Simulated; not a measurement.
# MnO3Ba, HSE06: a self-consistent calculation at fixed positions

Program: an electronic-structure code (development build), plane waves with its own PAW datasets. The cell is a known structure type with other elements put in, at an estimated volume. It was generated, and needn't be a real material.

## Input

Lengths are in Å, energies in eV and positions fractional. Keys for the starting density, mixing and convergence are left out.

```yaml
crystal:
  lattice:
    - [4.034364, 0.0, 0.0]
    - [0.0, 4.034364, 0.0]
    - [0.0, 0.0, 4.034364]
  atoms:
    - { symbol: Mn, position: [0.5, 0.5, 0.5], spin: 4.5 }
    - { symbol: O, position: [0.5, 0.5, 0.0] }
    - { symbol: O, position: [0.0, 0.5, 0.5] }
    - { symbol: O, position: [0.5, 0.0, 0.5] }
    - { symbol: Ba, position: [0.0, 0.0, 0.0] }
kpoints:
  mp_grid: { grid: [3, 3, 3], shift: [0, 0, 0] }
magnetization:
  spin_polarized: true
scf:
  occupations: { method: fermi_dirac, width: 0.0693 }
hamiltonian:
  pseudopotentials: { kind: paw }
  xc: hse06
basis:
  ecutwfc: 420
```

## Result

The hybrid ran on the mesh above. Its free energy and density were then corrected to a 5×5×5 mesh, by adding the change that a PBE run showed between the two meshes.

- Free energy: -11556.6450 eV per cell, -2311.3290 eV per atom (its zero depends on the PAW datasets)
- Valence electrons: 43
- Spin: collinear
- Total spin moment of the cell: about 3.6 μB

Electrons near each atom are the smooth valence density's integral over a sphere (radii in Å: Mn 1.40, O 0.95, Ba 1.40). The spheres may overlap, only waves up to 11 Å⁻¹ are summed, and the values aren't ionic charges. The spin moments are the program's own, from other spheres that don't overlap.

| Atom | Electrons | Spin moment, μB |
|---|---|---|
| Mn 1 | 14.71 | 3.05 |
| O 2 | 5.64 | 0.12 |
| O 3 | 5.64 | 0.12 |
| O 4 | 5.67 | -0.03 |
| Ba 5 | 7.39 | 0.00 |

Long-wave Fourier components of the smooth valence density, as its integral over the cell times exp(-iG·r), in electrons:

| h k l | d, Å | Re | Im |
|---|---|---|---|
| 0 0 1 | 4.034 | -11.6 | 0.00 |
| 0 1 0 | 4.034 | -11.5 | 0.00 |
| 1 0 0 | 4.034 | -11.6 | 0.00 |
| 0 1 1 | 2.853 | 8.53 | 0.00 |
| 0 1 -1 | 2.853 | 8.53 | 0.00 |
| 1 0 1 | 2.853 | 8.56 | 0.00 |
| 1 0 -1 | 2.853 | 8.56 | 0.00 |
| 1 1 0 | 2.853 | 8.53 | 0.00 |
| 1 -1 0 | 2.853 | 8.53 | 0.00 |
| 1 1 1 | 2.329 | 4.23 | 0.00 |
| 1 1 -1 | 2.329 | 4.23 | 0.00 |
| 1 -1 1 | 2.329 | 4.23 | 0.00 |
| 1 -1 -1 | 2.329 | 4.23 | 0.00 |
| 0 0 2 | 2.017 | 17.6 | 0.00 |

This state isn't known to be the ground state.
